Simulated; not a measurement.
# S4Tl2In2, a composed functional: a self-consistent calculation at fixed positions

Program: an electronic-structure code (development build), plane waves with its own PAW datasets. The cell is a crystal's, with a point defect. It was generated, and needn't be a real material.

## Input

Lengths are in Å, energies in eV and positions fractional. Keys for the starting density, mixing and convergence are left out.

```yaml
crystal:
  lattice:
    - [3.910062, -0.017249, 0.038452]
    - [-1.969969, 3.381655, -0.015063]
    - [0.149389, 0.018674, 15.321559]
  atoms:
    - { symbol: S, position: [0.342683, 0.668596, 0.59932] }
    - { symbol: S, position: [0.656184, 0.343729, 0.094251] }
    - { symbol: S, position: [0.331833, 0.645602, 0.912295] }
    - { symbol: Tl, position: [0.643025, 0.314969, 0.404781] }
    - { symbol: Tl, position: [0.315666, 0.645417, 0.256648] }
    - { symbol: S, position: [0.672913, 0.33363, 0.755706] }
    - { symbol: In, position: [0.015268, 0.985991, 0.99955] }
    - { symbol: In, position: [0.015542, 0.016133, 0.495645] }
kpoints:
  mp_grid: { grid: [5, 5, 2], shift: [0.0, 0.0, 0.0] }
magnetization:
  spin_polarized: false
scf:
  occupations: { method: fermi_dirac }
  lower_state_search: "off"
hamiltonian:
  pseudopotentials: { kind: paw }
  xc: { exchange: r2scan, correlation: pbe }
basis:
  ecutwfc: 500
```

## Result

- Free energy: -37758.0996 eV per cell, -4719.7625 eV per atom (its zero depends on the PAW datasets)
- Energy extrapolated to zero smearing: -37757.9948 eV per cell
- Valence electrons: 76
- k-points at the start of the run: 26
- Spin: not polarised

Electrons near each atom are the smooth valence density's integral over a sphere (radii in Å: S 1.32, Tl 1.40, In 1.40). The spheres may overlap, only waves up to 11 Å⁻¹ are summed, and the values aren't ionic charges.

| Atom | Electrons |
|---|---|
| S 1 | 5.08 |
| S 2 | 5.29 |
| S 3 | 5.22 |
| Tl 4 | 11.53 |
| Tl 5 | 11.17 |
| S 6 | 4.72 |
| In 7 | 11.33 |
| In 8 | 11.59 |

Long-wave Fourier components of the smooth valence density, as the integral over the cell of the density times exp(-iG·r), in electrons:

| h k l | d, Å | Re | Im |
|---|---|---|---|
| 0 0 1 | 15.319 | -5.64 | -10.9 |
| 0 0 2 | 7.660 | 16.8 | 7.58 |
| 0 0 3 | 5.106 | 3.06 | -0.82 |
| 0 0 4 | 3.830 | 15.9 | 3.19 |
| 1 -1 0 | 3.396 | 3.55 | -1.37 |
| 0 1 0 | 3.373 | 1.94 | -1.15 |
| 1 0 0 | 3.369 | 2.11 | -2.64 |
| 1 -1 1 | 3.326 | 2.75 | 4.71 |
| 1 -1 -1 | 3.304 | 1.28 | -1.65 |
| 1 0 1 | 3.304 | 0.68 | 0.81 |
| 0 1 1 | 3.296 | 1.12 | 8.58 |
| 0 1 -1 | 3.292 | 0.46 | 0.91 |
| 1 0 -1 | 3.278 | 4.50 | -5.96 |
| 1 -1 2 | 3.122 | 20.8 | -8.57 |

This state isn't known to be the ground state.
